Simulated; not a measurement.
# W4Te8, PBE: a self-consistent calculation at fixed positions

Program: an electronic-structure code (development build), plane waves with its own PAW datasets. The cell matches entry 2310355 of the Crystallography Open Database, at 0.996 times its volume per atom.

## Input

Lengths are in Å, energies in eV and positions fractional. Keys for the starting density, mixing and convergence are left out.

```yaml
crystal:
  lattice:
    - [6.272649, 0.0, 0.0]
    - [0.0, 3.490796, 0.0]
    - [0.0, 0.0, 14.049056]
  atoms:
    - { symbol: W, position: [0.5414, 0.0, 0.9851] }
    - { symbol: W, position: [0.4586, 0.5, 0.4851] }
    - { symbol: W, position: [0.9005, 0.5, 0.0] }
    - { symbol: W, position: [0.0995, 0.0, 0.5] }
    - { symbol: Te, position: [0.2941, 0.5, 0.0965] }
    - { symbol: Te, position: [0.7059, 0.0, 0.5965] }
    - { symbol: Te, position: [0.3559, 0.0, 0.3449] }
    - { symbol: Te, position: [0.6441, 0.5, 0.8449] }
    - { symbol: Te, position: [0.8517, 0.5, 0.3893] }
    - { symbol: Te, position: [0.1483, 0.0, 0.8893] }
    - { symbol: Te, position: [0.8002, 0.0, 0.14] }
    - { symbol: Te, position: [0.1998, 0.5, 0.64] }
kpoints:
  mp_grid: { grid: [3, 5, 2], shift: [0.0, 0.5, 0.5] }
magnetization:
  spin_polarized: false
scf:
  occupations: { method: fermi_dirac }
  lower_state_search: "off"
hamiltonian:
  pseudopotentials: { kind: paw }
  xc: pbe
basis:
  ecutwfc: 420
```

## Result

- Free energy: -97379.9093 eV per cell, -8114.9924 eV per atom (its zero depends on the PAW datasets)
- Energy extrapolated to zero smearing: -97379.8572 eV per cell
- Valence electrons: 184
- k-points at the start of the run: 6
- Spin: not polarised

Electrons near each atom are the smooth valence density's integral over a sphere (radii in Å: W 1.40, Te 1.40). The spheres may overlap, only waves up to 11 Å⁻¹ are summed, and the values aren't ionic charges.

| Atom | Electrons |
|---|---|
| W 1 | 12.49 |
| W 2 | 12.49 |
| W 3 | 12.50 |
| W 4 | 12.50 |
| Te 5 | 14.17 |
| Te 6 | 14.17 |
| Te 7 | 14.24 |
| Te 8 | 14.24 |
| Te 9 | 14.18 |
| Te 10 | 14.18 |
| Te 11 | 14.24 |
| Te 12 | 14.24 |

Long-wave Fourier components of the smooth valence density, as its integral over the cell times exp(-iG·r), in electrons:

| h k l | d, Å | Re | Im |
|---|---|---|---|
| 0 0 2 | 7.024 | 47.9 | 4.41 |
| 1 0 0 | 6.273 | -3.25 | 0.00 |
| 1 0 1 | 5.728 | 0.72 | 9.70 |
| 1 0 -1 | 5.728 | -0.72 | 9.70 |
| 1 0 2 | 4.679 | 1.57 | -4.62 |
| 1 0 -2 | 4.679 | 1.57 | 4.62 |
| 1 0 3 | 3.753 | -0.10 | -6.26 |
| 1 0 -3 | 3.753 | 0.10 | -6.26 |
| 0 0 4 | 3.512 | -37.9 | -6.95 |
| 0 1 1 | 3.388 | 0.37 | -6.37 |
| 0 1 -1 | 3.388 | 0.37 | 6.37 |
| 2 0 0 | 3.136 | -24.4 | 0.00 |
| 1 0 4 | 3.065 | -4.92 | 12.3 |
| 1 0 -4 | 3.065 | -4.92 | -12.3 |

This state isn't known to be the ground state.
